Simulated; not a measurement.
# Ru2F6, r2SCAN with spin-orbit coupling: a self-consistent calculation at fixed positions

Program: an electronic-structure code (development build), plane waves with its own PAW datasets. The cell matches entry 2310598 of the Crystallography Open Database, at 1.021 times its volume per atom.

## Input

Lengths are in Å, energies in eV and positions fractional. Keys for the starting density, mixing and convergence are left out.

```yaml
crystal:
  lattice:
    - [0.0, -2.815289, 4.134315]
    - [2.296809, -1.628031, -4.134315]
    - [3.149532, 1.628031, 4.134315]
  atoms:
    - { symbol: Ru, position: [0.0, 0.0, 0.0] }
    - { symbol: Ru, position: [0.5, 0.5, 0.5] }
    - { symbol: F, position: [0.4, 0.9, 0.75] }
    - { symbol: F, position: [0.1, 0.25, 0.75] }
    - { symbol: F, position: [0.75, 0.6, 0.75] }
    - { symbol: F, position: [0.6, 0.1, 0.25] }
    - { symbol: F, position: [0.9, 0.75, 0.25] }
    - { symbol: F, position: [0.25, 0.4, 0.25] }
kpoints:
  mp_grid: { grid: [4, 4, 4], shift: [0.0, 0.0, 0.5] }
magnetization:
  noncollinear: true
  spin_orbit: true
scf:
  occupations: { method: gaussian, width: 0.0106 }
hamiltonian:
  pseudopotentials: { kind: paw_fr }
  xc: r2scan
basis:
  ecutwfc: 500
```

## Result

- Free energy: -16623.8259 eV per cell, -2077.9782 eV per atom (its zero depends on the PAW datasets)
- Energy extrapolated to zero smearing: -16623.8252 eV per cell
- Valence electrons: 74
- k-points at the start of the run: 64 (the crystal's symmetry wasn't imposed)
- Spin: spinor wavefunctions, with every site's spin moment under 0.01 μB

Electrons near each atom are the smooth valence density's integral over a sphere (radii in Å: Ru 1.40, F 0.96). The spheres may overlap, only waves up to 11 Å⁻¹ are summed, and the values aren't ionic charges.

| Atom | Electrons |
|---|---|
| Ru 1 | 15.32 |
| Ru 2 | 15.32 |
| F 3 | 6.75 |
| F 4 | 6.75 |
| F 5 | 6.75 |
| F 6 | 6.75 |
| F 7 | 6.75 |
| F 8 | 6.75 |

Long-wave Fourier components of the smooth valence density, as its integral over the cell times exp(-iG·r), in electrons:

| h k l | d, Å | Re | Im |
|---|---|---|---|
| 1 0 1 | 3.673 | 24.0 | 0.00 |
| 1 -1 0 | 3.673 | 24.0 | 0.00 |
| 0 1 -1 | 3.673 | 24.0 | 0.00 |
| 1 0 -1 | 2.705 | 15.5 | 0.00 |
| 0 1 1 | 2.705 | 15.5 | 0.00 |
| 1 -1 2 | 2.705 | 15.5 | 0.00 |
| 1 1 0 | 2.501 | 1.45 | 0.00 |
| 2 -1 1 | 2.501 | 1.45 | 0.00 |
| 1 -2 1 | 2.501 | 1.45 | 0.00 |
| 0 0 2 | 2.309 | -12.9 | 0.00 |
| 2 -1 0 | 2.199 | 22.4 | 0.00 |
| 1 1 -1 | 2.199 | -22.4 | 0.00 |
| 1 1 1 | 2.199 | 22.4 | 0.00 |
| 2 -1 2 | 2.199 | -22.4 | 0.00 |

A later search on this cell and these settings reached a state 43 meV per atom lower, so the state above isn't the ground state.
